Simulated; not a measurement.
# P2ZrH2O6, BLYP: a self-consistent calculation at fixed positions

Program: an electronic-structure code (development build), plane waves with its own PAW datasets. The cell is strained, with displaced atoms. It was generated, and needn't be a real material.

## Input

Lengths are in Å, energies in eV and positions fractional. Keys for the starting density, mixing and convergence are left out.

```yaml
crystal:
  lattice:
    - [5.216349, 0.10943, 0.207105]
    - [-2.513405, 4.687511, -0.139241]
    - [0.213259, -0.042434, 5.339705]
  atoms:
    - { symbol: P, position: [0.334181, 0.661525, 0.302845] }
    - { symbol: P, position: [0.672443, 0.334233, 0.704213] }
    - { symbol: Zr, position: [0.012533, 0.003263, 0.004743] }
    - { symbol: H, position: [0.326169, 0.67071, 0.559324] }
    - { symbol: H, position: [0.664582, 0.327495, 0.450531] }
    - { symbol: O, position: [0.172766, 0.812471, 0.221421] }
    - { symbol: O, position: [0.184132, 0.357364, 0.212564] }
    - { symbol: O, position: [0.642441, 0.820521, 0.215724] }
    - { symbol: O, position: [0.821011, 0.174246, 0.789771] }
    - { symbol: O, position: [0.826877, 0.643106, 0.790409] }
    - { symbol: O, position: [0.358448, 0.175251, 0.782604] }
kpoints:
  mp_grid: { grid: [4, 4, 4], shift: [0.5, 0.0, 0.5] }
magnetization:
  spin_polarized: false
scf:
  occupations: { method: fermi_dirac, width: 0.1059 }
  lower_state_search: "off"
hamiltonian:
  pseudopotentials: { kind: paw }
  xc: blyp
basis:
  ecutwfc: 420
```

## Result

- Free energy: -9171.9769 eV per cell, -833.8161 eV per atom (its zero depends on the PAW datasets)
- Energy extrapolated to zero smearing: -9171.9769 eV per cell
- Valence electrons: 60
- k-points at the start of the run: 32
- Spin: not polarised

Electrons near each atom are the smooth valence density's integral over a sphere (radii in Å: P 1.39, Zr 1.40, H 0.66, O 0.95). The spheres may overlap, only waves up to 11 Å⁻¹ are summed, and the values aren't ionic charges.

| Atom | Electrons |
|---|---|
| P 1 | 9.28 |
| P 2 | 9.18 |
| Zr 3 | 10.66 |
| H 4 | 0.82 |
| H 5 | 0.83 |
| O 6 | 6.00 |
| O 7 | 6.00 |
| O 8 | 6.03 |
| O 9 | 6.00 |
| O 10 | 5.96 |
| O 11 | 6.04 |

Long-wave Fourier components of the smooth valence density, as its integral over the cell times exp(-iG·r), in electrons:

| h k l | d, Å | Re | Im |
|---|---|---|---|
| 0 0 1 | 5.326 | 12.6 | -0.26 |
| 0 1 0 | 4.739 | 7.16 | 0.07 |
| 1 0 0 | 4.642 | 7.44 | -0.64 |
| 1 -1 0 | 4.481 | 6.95 | -0.48 |
| 1 0 1 | 3.613 | -4.03 | -0.16 |
| 0 1 -1 | 3.572 | -4.46 | -0.61 |
| 1 -1 1 | 3.568 | 21.8 | -0.84 |
| 0 1 1 | 3.509 | 21.3 | -0.05 |
| 1 0 -1 | 3.396 | 20.9 | 0.03 |
| 1 -1 -1 | 3.305 | -3.84 | 0.33 |
| 1 1 0 | 2.752 | 0.81 | 0.22 |
| 0 0 2 | 2.663 | -18.1 | 0.29 |
| 1 -2 0 | 2.651 | 0.74 | 0.25 |
| 2 -1 0 | 2.600 | 0.47 | -1.14 |

This state isn't known to be the ground state.
